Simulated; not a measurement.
# Co3B2U, r2SCANh: a self-consistent calculation at fixed positions

Program: an electronic-structure code (development build), plane waves with its own PAW datasets. The cell matches entry 1510626 of the Crystallography Open Database, at 1.036 times its volume per atom.

## Input

Lengths are in Å, energies in eV and positions fractional. Keys for the starting density, mixing and convergence are left out.

```yaml
crystal:
  lattice:
    - [2.507139, 4.34249, 0.0]
    - [-2.507139, 4.34249, 0.0]
    - [0.0, 0.0, 3.108123]
  atoms:
    - { symbol: Co, position: [0.5, 0.5, 0.5] }
    - { symbol: Co, position: [0.5, 0.0, 0.5] }
    - { symbol: Co, position: [0.0, 0.5, 0.5] }
    - { symbol: B, position: [0.3333, 0.3334, 0.0] }
    - { symbol: B, position: [0.6666, 0.6667, 0.0] }
    - { symbol: U, position: [0.0, 0.0, 0.0] }
kpoints:
  mp_grid: { grid: [3, 3, 4], shift: [0, 0, 0] }
magnetization:
  spin_polarized: false
scf:
  occupations: { method: fermi_dirac }
hamiltonian:
  pseudopotentials: { kind: paw }
  xc: r2scanh
basis:
  ecutwfc: 500
```

## Result

The hybrid ran on the mesh above. Its free energy and density were then corrected to a 4×4×6 mesh, by adding the change that an r2SCAN run showed between the two meshes.

- Free energy: -29801.5636 eV per cell, -4966.9273 eV per atom (its zero depends on the PAW datasets)
- Valence electrons: 71
- k-points at the start of the run: 12
- Spin: not polarised

Electrons near each atom are the smooth valence density's integral over a sphere (radii in Å: Co 1.39, B 1.15, U 1.40). The spheres may overlap, only waves up to 11 Å⁻¹ are summed, and the values aren't ionic charges.

| Atom | Electrons |
|---|---|
| Co 1 | 17.38 |
| Co 2 | 17.38 |
| Co 3 | 17.38 |
| B 4 | 2.91 |
| B 5 | 2.91 |
| U 6 | 10.83 |

Long-wave Fourier components of the smooth valence density, as the integral over the cell of the density times exp(-iG·r), in electrons:

| h k l | d, Å | Re | Im |
|---|---|---|---|
| 0 1 0 | 4.343 | -8.01 | 0.00 |
| 1 0 0 | 4.343 | -8.01 | 0.00 |
| 1 1 0 | 4.343 | -8.01 | 0.00 |
| 0 0 1 | 3.108 | -30.1 | 0.00 |
| 0 1 1 | 2.527 | 14.1 | 0.00 |
| 0 1 -1 | 2.527 | 14.1 | 0.00 |
| 1 0 1 | 2.527 | 14.1 | 0.00 |
| 1 0 -1 | 2.527 | 14.1 | 0.00 |
| 1 1 1 | 2.527 | 14.1 | 0.00 |
| 1 1 -1 | 2.527 | 14.1 | 0.00 |
| 1 -1 0 | 2.507 | -5.76 | 0.00 |
| 1 2 0 | 2.507 | -5.76 | 0.00 |
| 2 1 0 | 2.507 | -5.76 | 0.00 |
| 0 2 0 | 2.171 | 32.7 | 0.00 |

This state isn't known to be the ground state. Spin polarisation was switched off, and a magnetic state may lie much lower.
